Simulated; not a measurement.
# F6KPdCs2, B3LYP: a self-consistent calculation at fixed positions

Program: an electronic-structure code (development build), plane waves with its own PAW datasets. The cell is a known structure type with other elements put in, then strained and with its atoms displaced. It was generated, and needn't be a real material.

## Input

Lengths are in Å, energies in eV and positions fractional. Keys for the starting density, mixing and convergence are left out.

```yaml
crystal:
  lattice:
    - [-0.006335, 4.598653, 4.683226]
    - [4.515969, 0.070947, 4.605943]
    - [4.645896, 4.651297, -0.05898]
  atoms:
    - { symbol: F, position: [0.782576, 0.224745, 0.230419] }
    - { symbol: F, position: [0.230337, 0.773267, 0.231611] }
    - { symbol: F, position: [0.214783, 0.77904, 0.767203] }
    - { symbol: F, position: [0.779809, 0.238326, 0.752041] }
    - { symbol: F, position: [0.235724, 0.236624, 0.762999] }
    - { symbol: F, position: [0.781642, 0.767693, 0.227246] }
    - { symbol: K, position: [0.493898, 0.50341, 0.499508] }
    - { symbol: Pd, position: [0.999161, 0.983766, 0.00755] }
    - { symbol: Cs, position: [0.264854, 0.239003, 0.246485] }
    - { symbol: Cs, position: [0.746989, 0.751937, 0.739011] }
kpoints:
  mp_grid: { grid: [2, 2, 2], shift: [0, 0, 0] }
magnetization:
  spin_polarized: false
scf:
  occupations: { method: cold, width: 0.0253 }
hamiltonian:
  pseudopotentials: { kind: paw }
  xc: b3lyp
basis:
  ecutwfc: 420
```

## Result

The hybrid ran on the mesh above. Its free energy and density were then corrected to a 4×4×4 mesh, by adding the change that a BLYP run showed between the two meshes.

- Free energy: -24773.5891 eV per cell, -2477.3589 eV per atom (its zero depends on the PAW datasets)
- Valence electrons: 87
- k-points at the start of the run: 8
- Spin: not polarised

Electrons near each atom are the smooth valence density's integral over a sphere (radii in Å: F 0.96, K 1.40, Pd 1.40, Cs 1.40). The spheres may overlap, only waves up to 11 Å⁻¹ are summed, and the values aren't ionic charges.

| Atom | Electrons |
|---|---|
| F 1 | 6.66 |
| F 2 | 6.69 |
| F 3 | 6.68 |
| F 4 | 6.68 |
| F 5 | 6.67 |
| F 6 | 6.70 |
| K 7 | 7.93 |
| Pd 8 | 16.99 |
| Cs 9 | 6.68 |
| Cs 10 | 6.68 |

Long-wave Fourier components of the smooth valence density, as its integral over the cell times exp(-iG·r), in electrons:

| h k l | d, Å | Re | Im |
|---|---|---|---|
| 0 0 1 | 5.422 | 11.5 | -0.60 |
| 1 0 0 | 5.339 | 14.0 | -0.33 |
| 1 1 1 | 5.332 | 12.5 | 0.64 |
| 0 1 0 | 5.222 | 13.3 | 1.51 |
| 1 1 0 | 4.673 | 23.4 | 1.67 |
| 1 0 1 | 4.588 | 23.4 | -0.77 |
| 0 1 1 | 4.581 | 23.8 | 0.33 |
| 1 0 -1 | 3.321 | 14.3 | 0.22 |
| 1 1 2 | 3.287 | 13.5 | 0.26 |
| 2 1 1 | 3.281 | 13.7 | 2.81 |
| 0 1 -1 | 3.266 | 13.2 | 2.81 |
| 1 2 1 | 3.224 | 13.3 | 2.41 |
| 1 -1 0 | 3.199 | 13.8 | -2.00 |
| 1 1 -1 | 2.835 | 4.14 | 1.95 |

This state isn't known to be the ground state.
